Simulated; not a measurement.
# Be2Te2, r2SCAN with spin-orbit coupling: a self-consistent calculation at fixed positions

Program: an electronic-structure code (development build), plane waves with its own PAW datasets. The cell is strained, with displaced atoms. It was generated, and needn't be a real material.

## Input

Lengths are in Å, energies in eV and positions fractional. Keys for the starting density, mixing and convergence are left out.

```yaml
crystal:
  lattice:
    - [-2.786377, 0.000416, 2.782078]
    - [2.757607, -0.005755, 2.753308]
    - [-0.00617, 5.570796, -0.005339]
  atoms:
    - { symbol: Be, position: [0.967947, 0.985181, 0.029423] }
    - { symbol: Be, position: [0.428853, 0.505066, 0.499624] }
    - { symbol: Te, position: [0.978718, 0.48768, 0.22843] }
    - { symbol: Te, position: [0.480179, 0.950755, 0.72776] }
kpoints:
  mp_grid: { grid: [5, 5, 3], shift: [0.0, 0.0, 0.0] }
magnetization:
  noncollinear: true
  spin_orbit: true
scf:
  occupations: { method: gaussian, width: 0.021 }
hamiltonian:
  pseudopotentials: { kind: paw_fr }
  xc: r2scan
basis:
  ecutwfc: 500
```

## Result

- Free energy: -14154.5587 eV per cell, -3538.6397 eV per atom (its zero depends on the PAW datasets)
- Energy extrapolated to zero smearing: -14154.5587 eV per cell
- Valence electrons: 36
- k-points at the start of the run: 38
- Spin: spinor wavefunctions, with every site's spin moment under 0.01 μB

Electrons near each atom are the smooth valence density's integral over a sphere (radii in Å: Be 1.31, Te 1.40). The spheres may overlap, only waves up to 11 Å⁻¹ are summed, and the values aren't ionic charges.

| Atom | Electrons |
|---|---|
| Be 1 | 2.07 |
| Be 2 | 2.10 |
| Te 3 | 14.43 |
| Te 4 | 14.35 |

Long-wave Fourier components of the smooth valence density, as its integral over the cell times exp(-iG·r), in electrons:

| h k l | d, Å | Re | Im |
|---|---|---|---|
| 0 0 1 | 5.571 | -0.09 | -0.21 |
| 1 0 0 | 3.938 | 0.05 | -0.13 |
| 0 1 0 | 3.897 | -0.52 | 2.72 |
| 1 0 1 | 3.216 | 6.53 | -19.0 |
| 1 0 -1 | 3.215 | 1.37 | 20.5 |
| 0 1 -1 | 3.197 | 2.38 | -19.6 |
| 0 1 1 | 3.189 | -5.13 | 18.6 |
| 0 0 2 | 2.785 | -16.1 | -4.97 |
| 1 -1 0 | 2.772 | -16.6 | 1.37 |
| 1 1 0 | 2.768 | -15.7 | -5.23 |
| 1 -1 1 | 2.484 | -1.80 | -0.31 |
| 1 1 -1 | 2.481 | -1.71 | -0.30 |
| 1 -1 -1 | 2.479 | 1.90 | -0.47 |
| 1 1 1 | 2.477 | 1.61 | 0.74 |

This state isn't known to be the ground state.
